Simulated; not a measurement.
# Y4Pd4Pb2, revPBE: a self-consistent calculation at fixed positions

Program: an electronic-structure code (development build), plane waves with its own PAW datasets. The cell matches entry 1532869 of the Crystallography Open Database, at 0.988 times its volume per atom.

## Input

Lengths are in Å, energies in eV and positions fractional. Keys for the starting density, mixing and convergence are left out.

```yaml
crystal:
  lattice:
    - [7.69433952, 0.0, 0.0]
    - [0.0, 7.69433952, 0.0]
    - [0.0, 0.0, 3.66273347]
  atoms:
    - { symbol: "Y", position: [0.1734, 0.6734, 0.5] }
    - { symbol: "Y", position: [0.3266, 0.1734, 0.5] }
    - { symbol: "Y", position: [0.8266, 0.3266, 0.5] }
    - { symbol: "Y", position: [0.6734, 0.8266, 0.5] }
    - { symbol: Pd, position: [0.3749, 0.8749, 0.0] }
    - { symbol: Pd, position: [0.1251, 0.3749, 0.0] }
    - { symbol: Pd, position: [0.6251, 0.1251, 0.0] }
    - { symbol: Pd, position: [0.8749, 0.6251, 0.0] }
    - { symbol: Pb, position: [0.0, 0.0, 0.0] }
    - { symbol: Pb, position: [0.5, 0.5, 0.0] }
kpoints:
  mp_grid: { grid: [3, 3, 5], shift: [0.0, 0.0, 0.0] }
magnetization:
  spin_polarized: false
scf:
  occupations: { method: fermi_dirac, width: 0.019 }
  lower_state_search: "off"
hamiltonian:
  pseudopotentials: { kind: paw }
  xc: revpbe
basis:
  ecutwfc: 420
```

## Result

- Free energy: -67169.6548 eV per cell, -6716.9655 eV per atom (its zero depends on the PAW datasets)
- Energy extrapolated to zero smearing: -67169.6500 eV per cell
- Valence electrons: 144
- k-points at the start of the run: 9
- Spin: not polarised

Electrons near each atom are the smooth valence density's integral over a sphere (radii in Å: Y 1.40, Pd 1.40, Pb 1.40). The spheres may overlap, only waves up to 11 Å⁻¹ are summed, and the values aren't ionic charges.

| Atom | Electrons |
|---|---|
| Y 1 | 8.93 |
| Y 2 | 8.93 |
| Y 3 | 8.93 |
| Y 4 | 8.93 |
| Pd 5 | 17.42 |
| Pd 6 | 17.42 |
| Pd 7 | 17.42 |
| Pd 8 | 17.42 |
| Pb 9 | 12.14 |
| Pb 10 | 12.14 |

Long-wave Fourier components of the smooth valence density, as its integral over the cell times exp(-iG·r), in electrons:

| h k l | d, Å | Re | Im |
|---|---|---|---|
| 1 1 0 | 5.441 | -15.9 | 0.00 |
| 1 -1 0 | 5.441 | -15.9 | 0.00 |
| 0 2 0 | 3.847 | 3.36 | 0.00 |
| 2 0 0 | 3.847 | 3.36 | 0.00 |
| 0 0 1 | 3.663 | 45.9 | 0.00 |
| 1 2 0 | 3.441 | 18.8 | 0.00 |
| 1 -2 0 | 3.441 | -18.8 | 0.00 |
| 2 1 0 | 3.441 | -18.8 | 0.00 |
| 2 -1 0 | 3.441 | 18.8 | 0.00 |
| 1 1 1 | 3.038 | -3.79 | 0.00 |
| 1 1 -1 | 3.038 | -3.79 | 0.00 |
| 1 -1 1 | 3.038 | -3.79 | 0.00 |
| 1 -1 -1 | 3.038 | -3.79 | 0.00 |
| 2 2 0 | 2.720 | 19.5 | 0.00 |

This state isn't known to be the ground state.
